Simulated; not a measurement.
# NaCrSe2, r2SCAN: a self-consistent calculation at fixed positions

Program: an electronic-structure code (development build), plane waves with its own PAW datasets. The cell is strained, with displaced atoms. It was generated, and needn't be a real material.

## Input

Lengths are in Å, energies in eV and positions fractional. Keys for the starting density, mixing and convergence are left out.

```yaml
crystal:
  lattice:
    - [1.829921, 3.168268, -0.000204]
    - [-1.828895, 3.167675, 0.00087]
    - [-0.002299, -2.111281, 6.659176]
  atoms:
    - { symbol: Na, position: [0.504262, 0.490318, 0.496566] }
    - { symbol: Cr, position: [0.013627, 0.011477, 0.001336] }
    - { symbol: Se, position: [0.26414, 0.272264, 0.802852] }
    - { symbol: Se, position: [0.716133, 0.73665, 0.201691] }
kpoints:
  mp_grid: { grid: [6, 6, 3], shift: [0.0, 0.0, 0.0] }
magnetization:
  spin_polarized: false
scf:
  occupations: { method: fermi_dirac }
  lower_state_search: "off"
hamiltonian:
  pseudopotentials: { kind: paw }
  xc: r2scan
basis:
  ecutwfc: 500
```

## Result

- Free energy: -15829.6908 eV per cell, -3957.4227 eV per atom (its zero depends on the PAW datasets)
- Energy extrapolated to zero smearing: -15829.5882 eV per cell
- Valence electrons: 55
- k-points at the start of the run: 56
- Spin: not polarised

Electrons near each atom are the smooth valence density's integral over a sphere (radii in Å: Na 1.40, Cr 1.40, Se 1.40). The spheres may overlap, only waves up to 11 Å⁻¹ are summed, and the values aren't ionic charges.

| Atom | Electrons |
|---|---|
| Na 1 | 8.29 |
| Cr 2 | 13.43 |
| Se 3 | 15.20 |
| Se 4 | 15.21 |

Long-wave Fourier components of the smooth valence density, as the integral over the cell of the density times exp(-iG·r), in electrons:

| h k l | d, Å | Re | Im |
|---|---|---|---|
| 0 0 1 | 6.659 | 13.6 | -0.42 |
| 0 0 2 | 3.330 | -1.93 | 0.67 |
| 1 0 0 | 3.130 | -0.52 | -0.86 |
| 0 1 0 | 3.129 | 0.37 | -1.04 |
| 1 1 -1 | 3.129 | 1.55 | -1.59 |
| 1 0 -1 | 3.021 | -5.57 | -2.73 |
| 1 1 0 | 3.020 | -5.26 | -2.00 |
| 0 1 -1 | 3.019 | -5.45 | -0.05 |
| 0 1 1 | 2.676 | 33.2 | -0.95 |
| 1 0 1 | 2.675 | 32.8 | 0.00 |
| 1 1 -2 | 2.675 | 33.6 | -0.12 |
| 1 0 -2 | 2.483 | -6.78 | -0.95 |
| 1 1 1 | 2.483 | -8.48 | -1.92 |
| 0 1 -2 | 2.482 | -7.47 | -0.57 |

This state isn't known to be the ground state. Spin polarisation was switched off, and a magnetic state may lie much lower.
